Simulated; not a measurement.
# Si2Ru2Er, r2SCAN: a self-consistent calculation at fixed positions

Program: an electronic-structure code (development build), plane waves with its own PAW datasets. The cell is a slab in vacuum. It was generated, and needn't be a real material.

## Input

Lengths are in Å, energies in eV and positions fractional. Keys for the starting density, mixing and convergence are left out.

```yaml
crystal:
  lattice:
    - [5.442193, 0.0, 0.0]
    - [-2.701737, -5.021751, 0.0]
    - [0.0, 0.0, 18.59846556]
  atoms:
    - { symbol: Si, position: [0.481579, 0.77267, 0.45702695] }
    - { symbol: Si, position: [0.782057, 0.554832, 0.45784642] }
    - { symbol: Ru, position: [0.089415, 0.592263, 0.53980774], spin: 2.0 }
    - { symbol: Ru, position: [0.587105, 0.099273, 0.54297305], spin: -2.0 }
    - { symbol: Er, position: [0.103957, 0.113995, 0.47122148], spin: 3.0 }
kpoints:
  mp_grid: { grid: [4, 4, 1], shift: [0.5, 0.5, 0.0] }
magnetization:
  spin_polarized: true
scf:
  occupations: { method: fermi_dirac }
hamiltonian:
  pseudopotentials: { kind: paw }
  xc: r2scan
efield:
  axis: 3
  dipole_correction: true
  amplitude: -0.146
basis:
  ecutwfc: 500
```

## Result

- Free energy: -25154.6356 eV per cell, -5030.9271 eV per atom (its zero depends on the PAW datasets)
- Energy extrapolated to zero smearing: -25154.5399 eV per cell
- Valence electrons: 62
- k-points at the start of the run: 8
- Spin: collinear
- Total spin moment of the cell: about 0.2 μB

Electrons near each atom are the smooth valence density's integral over a sphere (radii in Å: Si 1.40, Ru 1.40, Er 1.40). The spheres may overlap, only waves up to 11 Å⁻¹ are summed, and the values aren't ionic charges. The spin moments are the program's own, from other spheres that don't overlap.

| Atom | Electrons | Spin moment, μB |
|---|---|---|
| Si 1 | 3.43 | -0.05 |
| Si 2 | 3.46 | -0.05 |
| Ru 3 | 15.16 | -0.70 |
| Ru 4 | 14.97 | -1.10 |
| Er 5 | 19.77 | 2.84 |

Long-wave Fourier components of the smooth valence density, as its integral over the cell times exp(-iG·r), in electrons:

| h k l | d, Å | Re | Im |
|---|---|---|---|
| 0 0 1 | 18.599 | -59.3 | 2.22 |
| 0 0 2 | 9.299 | 51.7 | -4.17 |
| 0 0 3 | 6.199 | -41.0 | 5.56 |
| 0 1 0 | 5.022 | 11.4 | -8.93 |
| 0 1 1 | 4.848 | -12.1 | 7.06 |
| 0 1 -1 | 4.848 | -10.2 | 10.6 |
| 1 0 0 | 4.793 | 12.2 | -8.86 |
| 1 -1 0 | 4.777 | -8.28 | -0.15 |
| 0 0 4 | 4.650 | 29.1 | -6.14 |
| 1 0 1 | 4.641 | -13.4 | 6.57 |
| 1 0 -1 | 4.641 | -10.6 | 10.9 |
| 1 -1 1 | 4.627 | 8.05 | -9.36 |
| 1 -1 -1 | 4.627 | 7.04 | 9.61 |
| 0 1 2 | 4.419 | 12.3 | -4.94 |

This state isn't known to be the ground state. An open f shell has many self-consistent states, and a run often ends in a higher one.
